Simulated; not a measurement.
# O8Na4Mn4, PBE +U: a self-consistent calculation at fixed positions

Program: an electronic-structure code (development build), plane waves with its own PAW datasets. The cell matches entry 1527537 of the Crystallography Open Database, at 1.004 times its volume per atom.

## Input

Lengths are in Å, energies in eV and positions fractional. Keys for the starting density, mixing and convergence are left out.

```yaml
crystal:
  lattice:
    - [2.86244671, 6.34564087, 0.0]
    - [2.86244671, -6.34564087, 0.0]
    - [0.0, 0.0, 4.79076862]
  atoms:
    - { symbol: O, position: [0.211, 0.039, 0.75] }
    - { symbol: O, position: [0.711, 0.539, 0.75] }
    - { symbol: O, position: [0.289, 0.461, 0.25] }
    - { symbol: O, position: [0.789, 0.961, 0.25] }
    - { symbol: Na, position: [0.1915, 0.0585, 0.25] }
    - { symbol: Na, position: [0.6915, 0.5585, 0.25] }
    - { symbol: Na, position: [0.3085, 0.4415, 0.75] }
    - { symbol: Na, position: [0.8085, 0.9415, 0.75] }
    - { symbol: O, position: [0.416, 0.834, 0.75] }
    - { symbol: O, position: [0.916, 0.334, 0.75] }
    - { symbol: O, position: [0.084, 0.666, 0.25] }
    - { symbol: O, position: [0.584, 0.166, 0.25] }
    - { symbol: Mn, position: [0.43825, 0.81175, 0.25], spin: 4.5 }
    - { symbol: Mn, position: [0.93825, 0.31175, 0.25], spin: -4.5 }
    - { symbol: Mn, position: [0.06175, 0.68825, 0.75], spin: 4.5 }
    - { symbol: Mn, position: [0.56175, 0.18825, 0.75], spin: -4.5 }
kpoints:
  mp_grid: { grid: [4, 4, 4], shift: [0.0, 0.0, 0.0] }
magnetization:
  spin_polarized: true
scf:
  occupations: { method: fermi_dirac, width: 0.1316 }
hamiltonian:
  pseudopotentials: { kind: paw }
  xc: pbe
  hubbard:
    projectors: all-electron-ortho-atomic
    sites: [{ species: Mn, l: d, u: 3.4, j: 0.94 }]
basis:
  ecutwfc: 420
```

## Result

- Free energy: -26084.1642 eV per cell, -1630.2603 eV per atom (its zero depends on the PAW datasets)
- Energy extrapolated to zero smearing: -26084.1631 eV per cell
- Valence electrons: 144
- k-points at the start of the run: 30
- Spin: collinear
- Total spin moment of the cell: about 0.0 μB

Electrons near each atom are the smooth valence density's integral over a sphere (radii in Å: O 0.95, Na 1.40, Mn 1.40). The spheres may overlap, only waves up to 11 Å⁻¹ are summed, and the values aren't ionic charges. The spin moments are the program's own, from other spheres that don't overlap.

| Atom | Electrons | Spin moment, μB |
|---|---|---|
| O 1 | 5.72 | 0.00 |
| O 2 | 5.72 | 0.00 |
| O 3 | 5.72 | 0.00 |
| O 4 | 5.72 | 0.00 |
| Na 5 | 8.53 | 0.00 |
| Na 6 | 8.53 | 0.00 |
| Na 7 | 8.53 | 0.00 |
| Na 8 | 8.53 | 0.00 |
| O 9 | 5.72 | 0.08 |
| O 10 | 5.72 | -0.08 |
| O 11 | 5.72 | 0.08 |
| O 12 | 5.72 | -0.08 |
| Mn 13 | 15.00 | 3.19 |
| Mn 14 | 15.00 | -3.19 |
| Mn 15 | 15.00 | 3.19 |
| Mn 16 | 15.00 | -3.19 |

Long-wave Fourier components of the smooth valence density, as its integral over the cell times exp(-iG·r), in electrons:

| h k l | d, Å | Re | Im |
|---|---|---|---|
| 1 -1 0 | 6.346 | -24.8 | 0.00 |
| 1 -1 1 | 3.824 | 19.4 | 0.00 |
| 1 -1 -1 | 3.824 | -19.4 | 0.00 |
| 2 -2 0 | 3.173 | -4.43 | 0.00 |
| 2 -2 1 | 2.645 | -35.0 | 0.00 |
| 2 -2 -1 | 2.645 | 35.0 | 0.00 |
| 0 2 0 | 2.609 | -1.69 | 0.00 |
| 2 0 0 | 2.609 | 1.69 | 0.00 |
| 1 1 1 | 2.457 | -29.3 | 0.00 |
| 1 1 -1 | 2.457 | 29.3 | 0.00 |
| 0 0 2 | 2.395 | -89.1 | 0.00 |
| 0 2 1 | 2.291 | 2.41 | 0.00 |
| 0 2 -1 | 2.291 | -2.41 | 0.00 |
| 2 0 1 | 2.291 | 2.41 | 0.00 |

This state isn't known to be the ground state.
